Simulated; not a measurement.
# Cd2Ge2Li4S8, a composed functional: a self-consistent calculation at fixed positions

Program: an electronic-structure code (development build), plane waves with its own PAW datasets. The cell is disordered. It was generated, and needn't be a real material.

## Input

Lengths are in Å, energies in eV and positions fractional. Keys for the starting density, mixing and convergence are left out.

```yaml
crystal:
  lattice:
    - [7.133174, -2.385842, -0.876353]
    - [-0.033048, 7.513261, 0.525778]
    - [-1.124372, -0.52993, 7.097572]
  atoms:
    - { symbol: Cd, position: [0.73516, 0.303039, 0.16297] }
    - { symbol: Cd, position: [0.830406, 0.024535, 0.490827] }
    - { symbol: Ge, position: [0.268341, 0.374935, 0.664296] }
    - { symbol: Ge, position: [0.068709, 0.493144, 0.916918] }
    - { symbol: Li, position: [0.652434, 0.327634, 0.714571] }
    - { symbol: Li, position: [0.116643, 0.619575, 0.393319] }
    - { symbol: Li, position: [0.844812, 0.726329, 0.024693] }
    - { symbol: Li, position: [0.542859, 0.594003, 0.260046] }
    - { symbol: S, position: [0.886209, 0.101308, 0.91215] }
    - { symbol: S, position: [0.127788, 0.166855, 0.268144] }
    - { symbol: S, position: [0.497571, 0.958957, 0.851481] }
    - { symbol: S, position: [0.290805, 0.150967, 0.97442] }
    - { symbol: S, position: [0.104909, 0.84123, 0.713965] }
    - { symbol: S, position: [0.582052, 0.701779, 0.655685] }
    - { symbol: S, position: [0.371415, 0.004684, 0.477356] }
    - { symbol: S, position: [0.316989, 0.831695, 0.130084] }
kpoints:
  mp_grid: { grid: [3, 3, 3], shift: [0.0, 0.5, 0.0] }
magnetization:
  spin_polarized: false
scf:
  occupations: { method: fermi_dirac }
  lower_state_search: "off"
hamiltonian:
  pseudopotentials: { kind: paw }
  xc: { exchange: { b88: 0.73, pbe: 0.27 }, correlation: pbe }
basis:
  ecutwfc: 420
```

## Result

- Free energy: -33194.7939 eV per cell, -2074.6746 eV per atom (its zero depends on the PAW datasets)
- Energy extrapolated to zero smearing: -33194.6786 eV per cell
- Valence electrons: 128
- k-points at the start of the run: 14
- Spin: not polarised

Electrons near each atom are the smooth valence density's integral over a sphere (radii in Å: Cd 1.40, Ge 1.40, Li 1.40, S 1.32). The spheres may overlap, only waves up to 11 Å⁻¹ are summed, and the values aren't ionic charges.

| Atom | Electrons |
|---|---|
| Cd 1 | 18.58 |
| Cd 2 | 18.50 |
| Ge 3 | 12.44 |
| Ge 4 | 12.46 |
| Li 5 | 2.36 |
| Li 6 | 2.34 |
| Li 7 | 2.32 |
| Li 8 | 2.29 |
| S 9 | 5.06 |
| S 10 | 4.98 |
| S 11 | 4.97 |
| S 12 | 4.97 |
| S 13 | 5.01 |
| S 14 | 5.06 |
| S 15 | 4.95 |
| S 16 | 5.06 |

Long-wave Fourier components of the smooth valence density, as the integral over the cell of the density times exp(-iG·r), in electrons:

| h k l | d, Å | Re | Im |
|---|---|---|---|
| 0 1 0 | 7.091 | 8.41 | -23.1 |
| 0 0 1 | 6.971 | 1.85 | 6.08 |
| 1 0 0 | 6.925 | 11.7 | 4.89 |
| 1 -1 0 | 6.084 | -11.7 | 17.4 |
| 1 0 -1 | 5.684 | -16.2 | -5.11 |
| 0 1 -1 | 5.208 | -9.99 | -0.92 |
| 1 -1 -1 | 4.957 | -13.4 | -29.6 |
| 0 1 1 | 4.764 | -28.0 | -10.5 |
| 1 0 1 | 4.389 | 22.1 | -1.27 |
| 1 1 0 | 4.285 | 7.42 | 9.16 |
| 1 -1 1 | 4.285 | -35.9 | -3.47 |
| 1 1 -1 | 4.050 | 8.35 | 7.78 |
| 1 -2 0 | 3.703 | 7.02 | 2.39 |
| 2 -1 0 | 3.631 | -6.17 | 1.76 |

This state isn't known to be the ground state.
